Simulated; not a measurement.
# Na8O6Co2, a composed functional +U: a self-consistent calculation at fixed positions

Program: an electronic-structure code (development build), plane waves with its own PAW datasets. The cell is strained, with displaced atoms. It was generated, and needn't be a real material.

## Input

Lengths are in Å, energies in eV and positions fractional. Keys for the starting density, mixing and convergence are left out.

```yaml
crystal:
  lattice:
    - [-0.036619, 5.597025, -0.02117]
    - [5.329664, -2.833524, -0.053933]
    - [3.277576, 0.006328, -7.455472]
  atoms:
    - { symbol: Na, position: [0.306696, 0.294348, 0.519439] }
    - { symbol: Na, position: [0.975568, 0.280287, 0.993694] }
    - { symbol: O, position: [0.339958, 0.659608, 0.880707] }
    - { symbol: O, position: [0.356698, 0.668349, 0.351644] }
    - { symbol: Na, position: [0.911174, 0.565992, 0.360184] }
    - { symbol: Na, position: [0.667353, 0.577346, 0.827586] }
    - { symbol: Co, position: [0.646826, 0.014051, 0.717175] }
    - { symbol: Co, position: [0.337878, 0.033302, 0.194789] }
    - { symbol: O, position: [0.915213, 0.927862, 0.664692] }
    - { symbol: O, position: [0.011845, 0.946657, 0.153374] }
    - { symbol: Na, position: [0.74338, 0.846368, 0.431318] }
    - { symbol: Na, position: [0.124085, 0.861258, 0.918468] }
    - { symbol: O, position: [0.682041, 0.329432, 0.63336] }
    - { symbol: O, position: [0.643877, 0.342451, 0.154369] }
    - { symbol: Na, position: [0.151422, 0.704019, 0.61601] }
    - { symbol: Na, position: [0.56505, 0.697719, 0.102589] }
kpoints:
  mp_grid: { grid: [4, 4, 3], shift: [0.0, 0.5, 0.5] }
magnetization:
  spin_polarized: false
scf:
  occupations: { method: fermi_dirac }
  lower_state_search: "off"
hamiltonian:
  pseudopotentials: { kind: paw }
  xc: { exchange: { b88: 0.86, pbe: 0.14 }, correlation: lyp }
  hubbard:
    projectors: all-electron-ortho-atomic
    sites: [{ species: Co, l: d, u_eff: 5.18 }]
basis:
  ecutwfc: 420
```

## Result

- Free energy: -25590.0021 eV per cell, -1599.3751 eV per atom (its zero depends on the PAW datasets)
- Energy extrapolated to zero smearing: -25589.8832 eV per cell
- Valence electrons: 142
- k-points at the start of the run: 24
- Spin: not polarised

Electrons near each atom are the smooth valence density's integral over a sphere (radii in Å: Na 1.40, O 0.95, Co 1.39). The spheres may overlap, only waves up to 11 Å⁻¹ are summed, and the values aren't ionic charges.

| Atom | Electrons |
|---|---|
| Na 1 | 8.69 |
| Na 2 | 8.66 |
| O 3 | 5.68 |
| O 4 | 5.61 |
| Na 5 | 8.74 |
| Na 6 | 9.09 |
| Co 7 | 17.66 |
| Co 8 | 17.61 |
| O 9 | 5.72 |
| O 10 | 5.76 |
| Na 11 | 8.55 |
| Na 12 | 8.50 |
| O 13 | 5.73 |
| O 14 | 5.64 |
| Na 15 | 8.41 |
| Na 16 | 8.58 |

Eigenvalues of the Hubbard occupation matrices (for one spin):

- Co 7 3d: 0.24 0.71 0.92 0.99 0.99
- Co 8 3d: 0.28 0.63 0.92 0.99 0.99

Long-wave Fourier components of the smooth valence density, as its integral over the cell times exp(-iG·r), in electrons:

| h k l | d, Å | Re | Im |
|---|---|---|---|
| 0 0 1 | 7.415 | 1.46 | 3.11 |
| 0 1 1 | 5.138 | 1.70 | 0.75 |
| 1 -1 0 | 4.876 | -3.22 | -7.81 |
| 0 1 0 | 4.836 | 15.4 | 18.8 |
| 1 0 0 | 4.813 | -8.46 | 5.76 |
| 1 -1 -1 | 4.514 | 17.0 | 3.97 |
| 1 0 1 | 4.497 | -16.7 | -4.15 |
| 0 1 2 | 3.797 | -37.9 | -27.3 |
| 1 -1 1 | 3.742 | -15.6 | -8.06 |
| 0 0 2 | 3.708 | -10.8 | -13.9 |
| 1 0 -1 | 3.694 | 15.2 | -6.91 |
| 0 1 -1 | 3.450 | 5.27 | -1.73 |
| 1 0 2 | 3.295 | 17.4 | -1.61 |
| 1 -1 -2 | 3.288 | 23.2 | 8.32 |

This state isn't known to be the ground state.
